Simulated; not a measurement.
# La4Cu4Si4, r2SCAN: a self-consistent calculation at fixed positions

Program: an electronic-structure code (development build), plane waves with its own PAW datasets. The cell is strained, with displaced atoms. It was generated, and needn't be a real material.

## Input

Lengths are in Å, energies in eV and positions fractional. Keys for the starting density, mixing and convergence are left out.

```yaml
crystal:
  lattice:
    - [6.492123, 3.517386, -0.0223]
    - [-2.322263, 3.791435, 0.077016]
    - [-0.094938, 0.115208, 8.351031]
  atoms:
    - { symbol: La, position: [0.983764, 0.978836, 0.998889] }
    - { symbol: La, position: [0.489994, 0.513664, 0.006956] }
    - { symbol: La, position: [0.006081, 0.026169, 0.490009] }
    - { symbol: La, position: [0.509175, 0.503162, 0.499981] }
    - { symbol: Cu, position: [0.172156, 0.564347, 0.209345] }
    - { symbol: Cu, position: [0.65003, 0.971368, 0.242935] }
    - { symbol: Cu, position: [0.341505, 0.023053, 0.759575] }
    - { symbol: Cu, position: [0.866625, 0.52082, 0.764054] }
    - { symbol: Si, position: [0.154348, 0.512046, 0.767333] }
    - { symbol: Si, position: [0.63081, 0.963817, 0.736883] }
    - { symbol: Si, position: [0.343876, 0.058519, 0.254501] }
    - { symbol: Si, position: [0.830065, 0.529885, 0.245638] }
kpoints:
  mp_grid: { grid: [3, 4, 2], shift: [0.0, 0.0, 0.5] }
magnetization:
  spin_polarized: false
scf:
  occupations: { method: fermi_dirac }
  lower_state_search: "off"
hamiltonian:
  pseudopotentials: { kind: paw }
  xc: r2scan
basis:
  ecutwfc: 500
```

## Result

- Free energy: -54146.0201 eV per cell, -4512.1683 eV per atom (its zero depends on the PAW datasets)
- Energy extrapolated to zero smearing: -54145.9490 eV per cell
- Valence electrons: 136
- k-points at the start of the run: 12
- Spin: not polarised

Electrons near each atom are the smooth valence density's integral over a sphere (radii in Å: La 1.40, Cu 1.40, Si 1.40). The spheres may overlap, only waves up to 11 Å⁻¹ are summed, and the values aren't ionic charges.

| Atom | Electrons |
|---|---|
| La 1 | 8.18 |
| La 2 | 8.18 |
| La 3 | 8.09 |
| La 4 | 8.16 |
| Cu 5 | 18.54 |
| Cu 6 | 18.66 |
| Cu 7 | 18.68 |
| Cu 8 | 18.65 |
| Si 9 | 3.50 |
| Si 10 | 3.40 |
| Si 11 | 3.39 |
| Si 12 | 3.33 |

Long-wave Fourier components of the smooth valence density, as the integral over the cell of the density times exp(-iG·r), in electrons:

| h k l | d, Å | Re | Im |
|---|---|---|---|
| 0 0 1 | 8.347 | 8.29 | -0.45 |
| 1 0 0 | 7.373 | -0.56 | -2.69 |
| 1 0 -1 | 5.539 | 1.31 | -7.42 |
| 1 0 1 | 5.513 | 3.76 | 1.07 |
| 0 1 0 | 4.438 | 0.73 | 10.2 |
| 0 0 2 | 4.174 | -47.1 | -4.19 |
| 0 1 1 | 3.976 | 4.32 | 2.45 |
| 1 -1 0 | 3.894 | -15.9 | -2.74 |
| 0 1 -1 | 3.863 | -12.2 | 5.35 |
| 1 1 0 | 3.716 | -19.1 | 4.32 |
| 2 0 0 | 3.687 | -2.93 | 2.47 |
| 1 0 -2 | 3.639 | 6.63 | 1.85 |
| 1 0 2 | 3.625 | -4.28 | 0.96 |
| 1 -1 -1 | 3.575 | -49.1 | -0.36 |

This state isn't known to be the ground state.
